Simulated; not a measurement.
# Cr2F6, PBE +U: a self-consistent calculation at fixed positions

Program: an electronic-structure code (development build), plane waves with its own PAW datasets. The cell is strained, with displaced atoms. It was generated, and needn't be a real material.

## Input

Lengths are in Å, energies in eV and positions fractional. Keys for the starting density, mixing and convergence are left out.

```yaml
crystal:
  lattice:
    - [4.87682, -0.018541, -0.030589]
    - [-2.471963, 1.391838, 4.399104]
    - [2.454466, -4.08548, -0.037681]
  atoms:
    - { symbol: Cr, position: [0.014089, 0.99465, 0.983258] }
    - { symbol: Cr, position: [0.538845, 0.565962, 0.512695] }
    - { symbol: F, position: [0.84707, 0.766027, 0.239894] }
    - { symbol: F, position: [0.272931, 0.730545, 0.566743] }
    - { symbol: F, position: [0.566768, 0.725444, 0.883879] }
    - { symbol: F, position: [0.046585, 0.241114, 0.774795] }
    - { symbol: F, position: [0.726798, 0.24685, 0.421988] }
    - { symbol: F, position: [0.353201, 0.212922, 0.080629] }
kpoints:
  mp_grid: { grid: [5, 4, 5], shift: [0.5, 0.5, 0.0] }
magnetization:
  spin_polarized: true
  magnetic_field: 3.86
scf:
  occupations: { method: gaussian, width: 0.1135 }
hamiltonian:
  pseudopotentials: { kind: paw }
  xc: pbe
  hubbard:
    projectors: all-electron-ortho-atomic
    sites: [{ species: Cr, l: d, u_eff: 3.72 }]
basis:
  ecutwfc: 420
```

## Result

- Free energy: -11602.4221 eV per cell, -1450.3028 eV per atom (its zero depends on the PAW datasets)
- Energy extrapolated to zero smearing: -11602.4221 eV per cell
- Valence electrons: 70
- k-points at the start of the run: 50
- Spin: collinear
- Total spin moment of the cell: about 0.0 μB

Electrons near each atom are the smooth valence density's integral over a sphere (radii in Å: Cr 1.40, F 0.96). The spheres may overlap, only waves up to 11 Å⁻¹ are summed, and the values aren't ionic charges. The spin moments are the program's own, from other spheres that don't overlap.

| Atom | Electrons | Spin moment, μB |
|---|---|---|
| Cr 1 | 15.06 | -2.07 |
| Cr 2 | 15.70 | 2.00 |
| F 3 | 6.95 | 0.01 |
| F 4 | 6.83 | 0.02 |
| F 5 | 6.90 | 0.05 |
| F 6 | 6.73 | -0.02 |
| F 7 | 6.72 | 0.01 |
| F 8 | 6.85 | -0.05 |

Long-wave Fourier components of the smooth valence density, as its integral over the cell times exp(-iG·r), in electrons:

| h k l | d, Å | Re | Im |
|---|---|---|---|
| 0 1 0 | 4.376 | 1.79 | 4.63 |
| 1 -1 1 | 4.019 | 1.95 | -4.00 |
| 1 0 0 | 3.969 | -1.38 | 2.47 |
| 0 0 1 | 3.881 | 0.20 | 2.64 |
| 1 -1 0 | 3.529 | 22.3 | 4.39 |
| 1 0 1 | 3.511 | 22.7 | -4.75 |
| 0 1 -1 | 3.480 | 20.6 | -3.48 |
| 1 -2 1 | 2.607 | 11.8 | 1.55 |
| 1 1 0 | 2.573 | 13.9 | -9.31 |
| 0 1 1 | 2.543 | 16.2 | -5.54 |
| 2 -1 1 | 2.438 | 2.42 | -5.10 |
| 1 -1 2 | 2.381 | -0.95 | -2.66 |
| 1 0 -1 | 2.366 | 5.67 | -4.74 |
| 1 -2 0 | 2.227 | 4.83 | -8.95 |

This state isn't known to be the ground state.
